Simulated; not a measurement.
# NdSn3, a composed functional: a self-consistent calculation at fixed positions

Program: an electronic-structure code (development build), plane waves with its own PAW datasets. The cell is strained, with displaced atoms. It was generated, and needn't be a real material.

## Input

Lengths are in Å, energies in eV and positions fractional. Keys for the starting density, mixing and convergence are left out.

```yaml
crystal:
  lattice:
    - [4.59517, -0.117424, 0.113443]
    - [-0.117424, 4.884477, 0.01606]
    - [0.113443, 0.01606, 4.606682]
  atoms:
    - { symbol: Nd, position: [0.986651, 0.007243, 0.018753] }
    - { symbol: Sn, position: [0.972386, 0.528708, 0.538139] }
    - { symbol: Sn, position: [0.523115, 0.041486, 0.507862] }
    - { symbol: Sn, position: [0.449881, 0.437469, 0.994568] }
kpoints:
  mp_grid: { grid: [4, 4, 4], shift: [0.0, 0.0, 0.0] }
magnetization:
  spin_polarized: false
scf:
  occupations: { method: tetrahedron }
  lower_state_search: "off"
hamiltonian:
  pseudopotentials: { kind: paw }
  xc:
    exchange: { pbe: { weight: 1.0, kappa: 0.5, mu: 0.1527 } }
    correlation: lda
basis:
  ecutwfc: 420
```

## Result

- Free energy: -25374.8780 eV per cell, -6343.7195 eV per atom (its zero depends on the PAW datasets)
- Valence electrons: 56
- k-points at the start of the run: 36
- Spin: not polarised

Electrons near each atom are the smooth valence density's integral over a sphere (radii in Å: Nd 1.40, Sn 1.40). The spheres may overlap, only waves up to 11 Å⁻¹ are summed, and the values aren't ionic charges.

| Atom | Electrons |
|---|---|
| Nd 1 | 11.67 |
| Sn 2 | 12.29 |
| Sn 3 | 12.35 |
| Sn 4 | 12.35 |

Long-wave Fourier components of the smooth valence density, as the integral over the cell of the density times exp(-iG·r), in electrons:

| h k l | d, Å | Re | Im |
|---|---|---|---|
| 0 1 0 | 4.880 | -0.28 | -5.58 |
| 0 0 1 | 4.602 | -0.77 | 2.31 |
| 1 0 0 | 4.587 | -0.58 | 0.89 |
| 1 -1 0 | 3.429 | -0.92 | -3.89 |
| 0 1 1 | 3.363 | -1.19 | -5.88 |
| 0 1 -1 | 3.334 | -0.81 | -0.24 |
| 1 0 1 | 3.332 | -1.13 | -4.44 |
| 1 1 0 | 3.262 | -3.01 | 9.46 |
| 1 0 -1 | 3.171 | -0.78 | -5.26 |
| 1 -1 1 | 2.791 | 28.9 | 1.13 |
| 1 1 1 | 2.714 | 25.0 | -0.55 |
| 1 -1 -1 | 2.709 | 26.4 | 5.93 |
| 1 1 -1 | 2.611 | 24.5 | 4.43 |
| 0 2 0 | 2.440 | 21.5 | -1.45 |

This state isn't known to be the ground state. Spin polarisation was switched off, and a magnetic state may lie much lower.
